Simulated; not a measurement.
# Pt8Tl2Sr2, a composed functional: a self-consistent calculation at fixed positions

Program: an electronic-structure code (development build), plane waves with its own PAW datasets. The cell is disordered. It was generated, and needn't be a real material.

## Input

Lengths are in Å, energies in eV and positions fractional. Keys for the starting density, mixing and convergence are left out.

```yaml
crystal:
  lattice:
    - [6.536079, -1.745403, -0.244691]
    - [0.081748, 6.634317, -1.37985]
    - [-1.234018, -0.894982, 6.422786]
  atoms:
    - { symbol: Pt, position: [0.818946, 0.061001, 0.215093] }
    - { symbol: Pt, position: [0.932847, 0.383283, 0.597576] }
    - { symbol: Pt, position: [0.628993, 0.599824, 0.330723] }
    - { symbol: Pt, position: [0.477107, 0.166465, 0.076431] }
    - { symbol: Pt, position: [0.214565, 0.749729, 0.913168] }
    - { symbol: Pt, position: [0.497232, 0.193587, 0.486433] }
    - { symbol: Tl, position: [0.300822, 0.508112, 0.503734] }
    - { symbol: Pt, position: [0.553707, 0.936176, 0.705383] }
    - { symbol: Pt, position: [0.926262, 0.445941, 0.185115] }
    - { symbol: Tl, position: [0.164492, 0.858382, 0.441538] }
    - { symbol: Sr, position: [0.02735, 0.096167, 0.844787] }
    - { symbol: Sr, position: [0.702243, 0.61935, 0.880076] }
kpoints:
  mp_grid: { grid: [3, 3, 3], shift: [0.5, 0.5, 0.5] }
magnetization:
  spin_polarized: false
scf:
  occupations: { method: fermi_dirac }
  lower_state_search: "off"
hamiltonian:
  pseudopotentials: { kind: paw }
  xc: { exchange: { slater: 0.14, b88: 0.86 }, correlation: pbe }
basis:
  ecutwfc: 420
```

## Result

- Free energy: -129969.3516 eV per cell, -10830.7793 eV per atom (its zero depends on the PAW datasets)
- Energy extrapolated to zero smearing: -129969.1995 eV per cell
- Valence electrons: 190
- k-points at the start of the run: 14
- Spin: not polarised

Electrons near each atom are the smooth valence density's integral over a sphere (radii in Å: Pt 1.40, Tl 1.40, Sr 1.40). The spheres may overlap, only waves up to 11 Å⁻¹ are summed, and the values aren't ionic charges.

| Atom | Electrons |
|---|---|
| Pt 1 | 16.92 |
| Pt 2 | 17.00 |
| Pt 3 | 16.83 |
| Pt 4 | 16.97 |
| Pt 5 | 16.83 |
| Pt 6 | 16.95 |
| Tl 7 | 11.52 |
| Pt 8 | 16.99 |
| Pt 9 | 17.00 |
| Tl 10 | 11.42 |
| Sr 11 | 8.16 |
| Sr 12 | 8.20 |

Long-wave Fourier components of the smooth valence density, as its integral over the cell times exp(-iG·r), in electrons:

| h k l | d, Å | Re | Im |
|---|---|---|---|
| 1 0 0 | 6.316 | -11.0 | 13.3 |
| 0 1 0 | 6.061 | -0.19 | -9.04 |
| 0 0 1 | 5.972 | -14.2 | -11.5 |
| 0 1 -1 | 5.457 | 28.6 | -3.94 |
| 1 -1 0 | 5.289 | -38.1 | -6.64 |
| 1 0 -1 | 5.119 | -10.7 | 4.69 |
| 1 -1 1 | 4.186 | -12.4 | -16.9 |
| 1 1 -1 | 4.074 | -3.97 | 9.58 |
| 1 0 1 | 3.833 | 26.7 | -1.65 |
| 1 1 0 | 3.812 | -3.06 | -3.66 |
| 1 -1 -1 | 3.766 | 7.58 | 6.64 |
| 0 1 1 | 3.605 | -0.58 | 16.6 |
| 0 2 -1 | 3.269 | 10.4 | -7.70 |
| 2 -1 0 | 3.254 | -26.3 | 30.8 |

This state isn't known to be the ground state.
